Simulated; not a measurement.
# CuMn2P2F8, a composed functional: a self-consistent calculation at fixed positions

Program: an electronic-structure code (development build), plane waves with its own PAW datasets. The cell is a known structure type with other elements put in, then strained and with its atoms displaced. It was generated, and needn't be a real material.

## Input

Lengths are in Å, energies in eV and positions fractional. Keys for the starting density, mixing and convergence are left out.

```yaml
crystal:
  lattice:
    - [5.107958, -0.140144, -0.057357]
    - [1.896365, 5.183908, -0.063891]
    - [0.285133, 1.959416, 6.628488]
  atoms:
    - { symbol: Cu, position: [0.492817, 0.000793, 0.508703] }
    - { symbol: Mn, position: [0.181559, 0.736729, 0.194286] }
    - { symbol: Mn, position: [0.752168, 0.276744, 0.823178] }
    - { symbol: P, position: [0.864286, 0.354398, 0.265996] }
    - { symbol: P, position: [0.143213, 0.671437, 0.689845] }
    - { symbol: F, position: [0.205002, 0.310148, 0.365639] }
    - { symbol: F, position: [0.825006, 0.681036, 0.653554] }
    - { symbol: F, position: [0.69245, 0.246526, 0.514612] }
    - { symbol: F, position: [0.286664, 0.766571, 0.503438] }
    - { symbol: F, position: [0.879097, 0.175953, 0.135075] }
    - { symbol: F, position: [0.138774, 0.822482, 0.874701] }
    - { symbol: F, position: [0.674309, 0.664166, 0.140778] }
    - { symbol: F, position: [0.290872, 0.376357, 0.830357] }
kpoints:
  mp_grid: { grid: [4, 4, 3], shift: [0.0, 0.0, 0.5] }
magnetization:
  spin_polarized: false
scf:
  occupations: { method: methfessel_paxton, width: 0.034 }
  lower_state_search: "off"
hamiltonian:
  pseudopotentials: { kind: paw }
  xc: { exchange: r2scan, correlation: pbe }
basis:
  ecutwfc: 500
```

## Result

- Free energy: -22412.7718 eV per cell, -1724.0594 eV per atom (its zero depends on the PAW datasets)
- Energy extrapolated to zero smearing: -22412.7719 eV per cell
- Valence electrons: 115
- k-points at the start of the run: 26
- Spin: not polarised

Electrons near each atom are the smooth valence density's integral over a sphere (radii in Å: Cu 1.40, Mn 1.40, P 1.39, F 0.96). The spheres may overlap, only waves up to 11 Å⁻¹ are summed, and the values aren't ionic charges.

| Atom | Electrons |
|---|---|
| Cu 1 | 18.95 |
| Mn 2 | 14.04 |
| Mn 3 | 14.05 |
| P 4 | 7.38 |
| P 5 | 8.72 |
| F 6 | 6.82 |
| F 7 | 6.86 |
| F 8 | 6.78 |
| F 9 | 6.96 |
| F 10 | 6.96 |
| F 11 | 6.82 |
| F 12 | 6.80 |
| F 13 | 6.84 |

Long-wave Fourier components of the smooth valence density, as its integral over the cell times exp(-iG·r), in electrons:

| h k l | d, Å | Re | Im |
|---|---|---|---|
| 0 0 1 | 6.647 | -13.8 | 1.71 |
| 0 1 0 | 5.030 | 3.88 | 1.13 |
| 1 0 0 | 4.834 | -2.49 | -1.23 |
| 0 1 1 | 4.681 | -6.14 | -0.70 |
| 1 1 0 | 4.237 | 12.5 | 3.60 |
| 1 0 -1 | 4.044 | 31.9 | 8.47 |
| 1 1 1 | 3.890 | 16.9 | -0.33 |
| 1 0 1 | 3.788 | 10.0 | -0.86 |
| 0 1 -1 | 3.565 | -23.9 | 2.06 |
| 0 0 2 | 3.324 | 0.49 | -2.51 |
| 1 1 -1 | 3.323 | 30.2 | -0.95 |
| 0 1 2 | 3.211 | 46.6 | -3.76 |
| 1 -1 0 | 3.030 | -34.7 | -5.67 |
| 1 -1 -1 | 3.005 | 6.75 | 3.41 |

This state isn't known to be the ground state.
